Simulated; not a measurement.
# Ag4In2Ge4, r2SCAN: a self-consistent calculation at fixed positions

Program: an electronic-structure code (development build), plane waves with its own PAW datasets. The cell is a known structure type with other elements put in, at an estimated volume. It was generated, and needn't be a real material.

## Input

Lengths are in Å, energies in eV and positions fractional. Keys for the starting density, mixing and convergence are left out.

```yaml
crystal:
  lattice:
    - [6.949699, 0.0, 0.0]
    - [0.0, 6.949699, 0.0]
    - [0.0, 0.0, 4.014501]
  atoms:
    - { symbol: Ag, position: [0.17864, 0.67864, 0.5] }
    - { symbol: Ag, position: [0.32136, 0.17864, 0.5] }
    - { symbol: Ag, position: [0.82136, 0.32136, 0.5] }
    - { symbol: Ag, position: [0.67864, 0.82136, 0.5] }
    - { symbol: In, position: [0.0, 0.0, 0.0] }
    - { symbol: In, position: [0.5, 0.5, 0.0] }
    - { symbol: Ge, position: [0.37987, 0.87987, 0.0] }
    - { symbol: Ge, position: [0.12013, 0.37987, 0.0] }
    - { symbol: Ge, position: [0.62013, 0.12013, 0.0] }
    - { symbol: Ge, position: [0.87987, 0.62013, 0.0] }
kpoints:
  mp_grid: { grid: [3, 3, 5], shift: [0.5, 0.5, 0.5] }
magnetization:
  spin_polarized: false
scf:
  occupations: { method: fermi_dirac, width: 0.0158 }
  lower_state_search: "off"
hamiltonian:
  pseudopotentials: { kind: paw }
  xc: r2scan
basis:
  ecutwfc: 500
```

## Result

- Free energy: -58847.8520 eV per cell, -5884.7852 eV per atom (its zero depends on the PAW datasets)
- Energy extrapolated to zero smearing: -58847.8512 eV per cell
- Valence electrons: 158
- k-points at the start of the run: 9
- Spin: not polarised

Electrons near each atom are the smooth valence density's integral over a sphere (radii in Å: Ag 1.40, In 1.40, Ge 1.40). The spheres may overlap, only waves up to 11 Å⁻¹ are summed, and the values aren't ionic charges.

| Atom | Electrons |
|---|---|
| Ag 1 | 18.00 |
| Ag 2 | 18.00 |
| Ag 3 | 18.00 |
| Ag 4 | 18.00 |
| In 5 | 11.46 |
| In 6 | 11.46 |
| Ge 7 | 13.00 |
| Ge 8 | 13.00 |
| Ge 9 | 13.00 |
| Ge 10 | 13.00 |

Long-wave Fourier components of the smooth valence density, as its integral over the cell times exp(-iG·r), in electrons:

| h k l | d, Å | Re | Im |
|---|---|---|---|
| 1 1 0 | 4.914 | -16.9 | 0.00 |
| 1 -1 0 | 4.914 | -16.9 | 0.00 |
| 0 0 1 | 4.014 | 3.44 | 0.00 |
| 0 2 0 | 3.475 | -15.3 | 0.00 |
| 2 0 0 | 3.475 | -15.3 | 0.00 |
| 1 1 1 | 3.109 | 4.39 | 0.00 |
| 1 1 -1 | 3.109 | 4.39 | 0.00 |
| 1 -1 1 | 3.109 | 4.39 | 0.00 |
| 1 -1 -1 | 3.109 | 4.39 | 0.00 |
| 1 2 0 | 3.108 | -9.45 | 0.00 |
| 1 -2 0 | 3.108 | 9.45 | 0.00 |
| 2 1 0 | 3.108 | 9.45 | 0.00 |
| 2 -1 0 | 3.108 | -9.45 | 0.00 |
| 0 2 1 | 2.627 | 43.9 | 0.00 |

This state isn't known to be the ground state.
